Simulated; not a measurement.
# Ni5Tb, r2SCAN: a self-consistent calculation at fixed positions

Program: an electronic-structure code (development build), plane waves with its own PAW datasets. The cell is a known structure type with other elements put in, at an estimated volume. It was generated, and needn't be a real material.

## Input

Lengths are in Å, energies in eV and positions fractional. Keys for the starting density, mixing and convergence are left out.

```yaml
crystal:
  lattice:
    - [4.924533, 0.0, 0.0]
    - [-2.462266, 4.264773, 0.0]
    - [0.0, 0.0, 4.014268]
  atoms:
    - { symbol: Ni, position: [0.5, 0.0, 0.5] }
    - { symbol: Ni, position: [0.5, 0.5, 0.5] }
    - { symbol: Ni, position: [0.0, 0.5, 0.5] }
    - { symbol: Tb, position: [0.0, 0.0, 0.0] }
    - { symbol: Ni, position: [0.3333, 0.6667, 0.0] }
    - { symbol: Ni, position: [0.6666, 0.3333, 0.0] }
kpoints:
  mp_grid: { grid: [4, 4, 5], shift: [0.0, 0.0, 0.5] }
magnetization:
  spin_polarized: false
scf:
  occupations: { method: fermi_dirac }
  lower_state_search: "off"
hamiltonian:
  pseudopotentials: { kind: paw }
  xc: r2scan
basis:
  ecutwfc: 500
```

## Result

- Free energy: -39178.4490 eV per cell, -6529.7415 eV per atom (its zero depends on the PAW datasets)
- Energy extrapolated to zero smearing: -39178.2928 eV per cell
- Valence electrons: 109
- k-points at the start of the run: 21
- Spin: not polarised

Electrons near each atom are the smooth valence density's integral over a sphere (radii in Å: Ni 1.38, Tb 1.40). The spheres may overlap, only waves up to 11 Å⁻¹ are summed, and the values aren't ionic charges.

| Atom | Electrons |
|---|---|
| Ni 1 | 17.84 |
| Ni 2 | 17.84 |
| Ni 3 | 17.84 |
| Tb 4 | 16.83 |
| Ni 5 | 17.84 |
| Ni 6 | 17.84 |

Long-wave Fourier components of the smooth valence density, as its integral over the cell times exp(-iG·r), in electrons:

| h k l | d, Å | Re | Im |
|---|---|---|---|
| 0 1 0 | 4.265 | -16.7 | 0.00 |
| 1 0 0 | 4.265 | -16.7 | 0.00 |
| 1 -1 0 | 4.265 | -16.7 | 0.00 |
| 0 0 1 | 4.014 | -1.24 | 0.00 |
| 0 1 1 | 2.923 | 11.4 | 0.00 |
| 0 1 -1 | 2.923 | 11.4 | 0.00 |
| 1 0 1 | 2.923 | 11.4 | 0.00 |
| 1 0 -1 | 2.923 | 11.4 | 0.00 |
| 1 -1 1 | 2.923 | 11.4 | 0.00 |
| 1 -1 -1 | 2.923 | 11.4 | 0.00 |
| 1 1 0 | 2.462 | 21.8 | 0.01 |
| 1 -2 0 | 2.462 | 21.8 | 0.01 |
| 2 -1 0 | 2.462 | 21.8 | 0.02 |
| 0 2 0 | 2.132 | 30.3 | 0.00 |

A later search on this cell and these settings reached a state 113 meV per atom lower, so the state above isn't the ground state.
